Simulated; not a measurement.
# Bi2Cl4Cu2S2, PBE: a self-consistent calculation at fixed positions

Program: an electronic-structure code (development build), plane waves with its own PAW datasets. The cell is strained, with displaced atoms. It was generated, and needn't be a real material.

## Input

Lengths are in Å, energies in eV and positions fractional. Keys for the starting density, mixing and convergence are left out.

```yaml
crystal:
  lattice:
    - [4.03467, -0.028042, -0.011335]
    - [2.062503, -6.353565, -0.032681]
    - [0.024552, -0.036327, -8.558172]
  atoms:
    - { symbol: Bi, position: [0.3081, 0.395188, 0.755] }
    - { symbol: Bi, position: [0.712103, 0.577596, 0.25655] }
    - { symbol: Cl, position: [0.348555, 0.28228, 0.415035] }
    - { symbol: Cl, position: [0.660076, 0.686202, 0.930102] }
    - { symbol: Cl, position: [0.629281, 0.711663, 0.560252] }
    - { symbol: Cl, position: [0.347753, 0.28633, 0.061259] }
    - { symbol: Cu, position: [0.015404, 0.985463, 0.492436] }
    - { symbol: Cu, position: [0.983634, 0.008921, 0.994228] }
    - { symbol: S, position: [0.952065, 0.112501, 0.749725] }
    - { symbol: S, position: [0.057296, 0.875213, 0.257744] }
kpoints:
  mp_grid: { grid: [5, 3, 2], shift: [0.0, 0.0, 0.0] }
magnetization:
  spin_polarized: false
scf:
  occupations: { method: fermi_dirac }
  lower_state_search: "off"
hamiltonian:
  pseudopotentials: { kind: paw }
  xc: pbe
basis:
  ecutwfc: 420
```

## Result

- Free energy: -44171.0204 eV per cell, -4417.1020 eV per atom (its zero depends on the PAW datasets)
- Energy extrapolated to zero smearing: -44171.0170 eV per cell
- Valence electrons: 108
- k-points at the start of the run: 16
- Spin: not polarised

Electrons near each atom are the smooth valence density's integral over a sphere (radii in Å: Bi 1.40, Cl 1.28, Cu 1.40, S 1.32). The spheres may overlap, only waves up to 11 Å⁻¹ are summed, and the values aren't ionic charges.

| Atom | Electrons |
|---|---|
| Bi 1 | 12.57 |
| Bi 2 | 12.55 |
| Cl 3 | 6.18 |
| Cl 4 | 6.18 |
| Cl 5 | 6.19 |
| Cl 6 | 6.20 |
| Cu 7 | 18.53 |
| Cu 8 | 18.41 |
| S 9 | 5.40 |
| S 10 | 5.40 |

Long-wave Fourier components of the smooth valence density, as its integral over the cell times exp(-iG·r), in electrons:

| h k l | d, Å | Re | Im |
|---|---|---|---|
| 0 0 1 | 8.558 | -0.13 | -0.78 |
| 0 1 0 | 6.339 | 15.4 | -1.22 |
| 0 1 1 | 5.114 | 8.79 | -3.08 |
| 0 1 -1 | 5.073 | -10.6 | -4.51 |
| 0 0 2 | 4.279 | 16.9 | 6.03 |
| 1 1 0 | 3.860 | 22.1 | -0.25 |
| 1 0 0 | 3.829 | 21.9 | -0.01 |
| 0 1 2 | 3.561 | 38.6 | 3.27 |
| 0 1 -2 | 3.533 | 38.0 | 1.11 |
| 1 1 1 | 3.529 | -9.52 | 1.89 |
| 1 1 -1 | 3.508 | 8.82 | 1.63 |
| 1 0 1 | 3.499 | 9.50 | 1.62 |
| 1 0 -1 | 3.491 | -8.81 | 3.74 |
| 0 2 0 | 3.170 | 23.8 | 0.93 |

This state isn't known to be the ground state.
